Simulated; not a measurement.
# GeC2H6, r2SCAN: a self-consistent calculation at fixed positions

Program: an electronic-structure code (development build), plane waves with its own PAW datasets. The system is an isolated atom, molecule or cluster in a periodic box.

## Input

Lengths are in Å, energies in eV and positions fractional. Keys for the starting density, mixing and convergence are left out.

```yaml
crystal:
  lattice:
    - [14.801104, 0.0, 0.0]
    - [0.0, 12.694439, 0.0]
    - [0.0, 0.0, 13.473445]
  atoms:
    - { symbol: Ge, position: [0.436319748, 0.502606876, 0.445521018] }
    - { symbol: C, position: [0.528239153, 0.509986552, 0.556226778] }
    - { symbol: C, position: [0.605164527, 0.471002199, 0.543241951] }
    - { symbol: H, position: [0.455905228, 0.400559149, 0.386206949] }
    - { symbol: H, position: [0.343546905, 0.506073074, 0.486384528] }
    - { symbol: H, position: [0.450621927, 0.599440851, 0.377399665] }
    - { symbol: H, position: [0.509817504, 0.537652121, 0.622600335] }
    - { symbol: H, position: [0.656453095, 0.476973194, 0.59957895] }
    - { symbol: H, position: [0.629599507, 0.44241158, 0.475626879] }
kpoints:
  mp_grid: { grid: [1, 1, 1], shift: [0.0, 0.0, 0.0] }
magnetization:
  spin_polarized: false
scf:
  occupations: { method: fermi_dirac, width: 0.015 }
  lower_state_search: "off"
hamiltonian:
  pseudopotentials: { kind: paw }
  xc: r2scan
basis:
  ecutwfc: 500
```

## Result

- Free energy: -4900.3099 eV per cell, -544.4789 eV per atom (its zero depends on the PAW datasets)
- Energy extrapolated to zero smearing: -4900.3099 eV per cell
- Valence electrons: 28
- k-points at the start of the run: 1
- Spin: not polarised

Electrons near each atom are the smooth valence density's integral over a sphere (radii in Å: Ge 1.40, C 1.06, H 0.66). The spheres may overlap, only waves up to 11 Å⁻¹ are summed, and the values aren't ionic charges.

| Atom | Electrons |
|---|---|
| Ge 1 | 13.59 |
| C 2 | 4.67 |
| C 3 | 4.82 |
| H 4 | 0.68 |
| H 5 | 0.73 |
| H 6 | 0.69 |
| H 7 | 1.00 |
| H 8 | 0.89 |
| H 9 | 0.94 |

Long-wave Fourier components of the smooth valence density, as its integral over the cell times exp(-iG·r), in electrons:

| h k l | d, Å | Re | Im |
|---|---|---|---|
| 1 0 0 | 14.801 | -24.2 | -2.06 |
| 0 0 1 | 13.473 | -25.2 | -2.52 |
| 0 1 0 | 12.694 | -26.7 | -0.45 |
| 1 0 1 | 9.963 | 18.3 | 4.34 |
| 1 0 -1 | 9.963 | 25.2 | -0.61 |
| 1 1 0 | 9.636 | 23.9 | 2.20 |
| 1 -1 0 | 9.636 | 22.2 | 1.83 |
| 0 1 1 | 9.239 | 24.2 | 2.75 |
| 0 1 -1 | 9.239 | 24.0 | -1.76 |
| 1 1 1 | 7.838 | -18.3 | -4.25 |
| 1 1 -1 | 7.838 | -24.8 | 0.05 |
| 1 -1 1 | 7.838 | -16.7 | -3.90 |
| 1 -1 -1 | 7.838 | -23.3 | 0.68 |
| 2 0 0 | 7.401 | 15.1 | 4.45 |

This state isn't known to be the ground state.
